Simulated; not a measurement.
# NbN, RPBE with spin-orbit coupling: a self-consistent calculation at fixed positions

Program: an electronic-structure code (development build), plane waves with its own PAW datasets. The cell matches entry 1011319 of the Crystallography Open Database, at 0.969 times its volume per atom.

## Input

Lengths are in Å, energies in eV and positions fractional. Keys for the starting density, mixing and convergence are left out.

```yaml
crystal:
  lattice:
    - [0.0, 2.181751, 2.181751]
    - [2.181751, 0.0, 2.181751]
    - [2.181751, 2.181751, 0.0]
  atoms:
    - { symbol: Nb, position: [0.5, 0.5, 0.5], spin: 1, spin_axis: [0.70711, 0.70711, 0.0] }
    - { symbol: "N", position: [0.0, 0.0, 0.0] }
kpoints:
  mp_grid: { grid: [7, 7, 7], shift: [0.0, 0.0, 0.0] }
magnetization:
  noncollinear: true
  spin_orbit: true
scf:
  occupations: { method: fermi_dirac }
hamiltonian:
  pseudopotentials: { kind: paw_fr }
  xc: rpbe
basis:
  ecutwfc: 420
```

## Result

- Free energy: -4947.4616 eV per cell, -2473.7308 eV per atom (its zero depends on the PAW datasets)
- Energy extrapolated to zero smearing: -4947.4465 eV per cell
- Valence electrons: 18
- k-points at the start of the run: 64
- Spin: spinor wavefunctions, with every site's spin moment under 0.01 μB

Electrons near each atom are the smooth valence density's integral over a sphere (radii in Å: Nb 1.40, N 1.02). The spheres may overlap, only waves up to 11 Å⁻¹ are summed, and the values aren't ionic charges.

| Atom | Electrons |
|---|---|
| Nb 1 | 11.84 |
| N 2 | 5.13 |

Long-wave Fourier components of the smooth valence density, as its integral over the cell times exp(-iG·r), in electrons:

| h k l | d, Å | Re | Im |
|---|---|---|---|
| 0 0 1 | 2.519 | -2.56 | 0.00 |
| 0 1 0 | 2.519 | -2.56 | 0.00 |
| 1 0 0 | 2.519 | -2.56 | 0.00 |
| 1 1 1 | 2.519 | -2.56 | 0.00 |
| 0 1 1 | 2.182 | 6.75 | 0.00 |
| 1 0 1 | 2.182 | 6.75 | 0.00 |
| 1 1 0 | 2.182 | 6.75 | 0.00 |
| 0 1 -1 | 1.543 | 3.10 | 0.00 |
| 1 0 -1 | 1.543 | 3.10 | 0.00 |
| 1 1 2 | 1.543 | 3.10 | 0.00 |
| 1 2 1 | 1.543 | 3.10 | 0.00 |
| 1 -1 0 | 1.543 | 3.10 | 0.00 |
| 2 1 1 | 1.543 | 3.10 | 0.00 |
| 0 1 2 | 1.316 | -0.40 | 0.00 |

This state isn't known to be the ground state.
